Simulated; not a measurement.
# Bi2Na5K, a composed functional: a self-consistent calculation at fixed positions

Program: an electronic-structure code (development build), plane waves with its own PAW datasets. The cell is a crystal's, with a point defect. It was generated, and needn't be a real material.

## Input

Lengths are in Å, energies in eV and positions fractional. Keys for the starting density, mixing and convergence are left out.

```yaml
crystal:
  lattice:
    - [5.615352, -0.043698, 0.026751]
    - [-2.84552, 4.859887, -0.039011]
    - [0.047409, -0.052459, 9.87021]
  atoms:
    - { symbol: Bi, position: [0.373086, 0.630121, 0.239789] }
    - { symbol: Bi, position: [0.58439, 0.26518, 0.747537] }
    - { symbol: Na, position: [0.983185, 0.966573, 0.231619] }
    - { symbol: K, position: [0.971444, 0.923655, 0.760559] }
    - { symbol: Na, position: [0.352163, 0.732611, 0.564181] }
    - { symbol: Na, position: [0.60822, 0.323685, 0.074657] }
    - { symbol: Na, position: [0.378617, 0.698477, 0.944573] }
    - { symbol: Na, position: [0.621432, 0.322408, 0.417554] }
kpoints:
  mp_grid: { grid: [2, 2, 1], shift: [0, 0, 0] }
magnetization:
  spin_polarized: false
scf:
  occupations: { method: fermi_dirac, width: 0.0112 }
hamiltonian:
  pseudopotentials: { kind: paw }
  xc:
    exchange: pbe
    correlation: pbe
    exx: { coeff: 0.303, omega: 0.264 }
basis:
  ecutwfc: 420
```

## Result

The hybrid ran on the mesh above. Its free energy and density were then corrected to a 4×4×2 mesh, by adding the change that a PBE run showed between the two meshes.

- Free energy: -33776.3159 eV per cell, -4222.0395 eV per atom (its zero depends on the PAW datasets)
- Valence electrons: 84
- k-points at the start of the run: 4
- Spin: not polarised

Electrons near each atom are the smooth valence density's integral over a sphere (radii in Å: Bi 1.40, Na 1.40, K 1.40). The spheres may overlap, only waves up to 11 Å⁻¹ are summed, and the values aren't ionic charges.

| Atom | Electrons |
|---|---|
| Bi 1 | 12.96 |
| Bi 2 | 12.97 |
| Na 3 | 8.27 |
| K 4 | 7.93 |
| Na 5 | 8.22 |
| Na 6 | 8.24 |
| Na 7 | 8.26 |
| Na 8 | 8.20 |

Long-wave Fourier components of the smooth valence density, as its integral over the cell times exp(-iG·r), in electrons:

| h k l | d, Å | Re | Im |
|---|---|---|---|
| 0 0 1 | 9.870 | 2.61 | -1.96 |
| 0 0 2 | 4.935 | -18.3 | -2.97 |
| 1 -1 0 | 4.889 | -4.23 | -4.28 |
| 0 1 0 | 4.837 | -5.70 | 2.75 |
| 1 0 0 | 4.824 | -25.6 | -1.71 |
| 1 -1 1 | 4.405 | 14.9 | -4.82 |
| 0 1 -1 | 4.362 | -6.67 | -6.17 |
| 1 -1 -1 | 4.358 | -7.02 | 8.80 |
| 1 0 1 | 4.339 | -5.39 | -1.16 |
| 1 0 -1 | 4.329 | 4.31 | 1.04 |
| 0 1 1 | 4.326 | 4.88 | 7.65 |
| 1 -1 2 | 3.497 | -15.2 | 2.84 |
| 0 1 -2 | 3.473 | -12.0 | 2.48 |
| 1 0 2 | 3.454 | -13.0 | -2.34 |

This state isn't known to be the ground state.
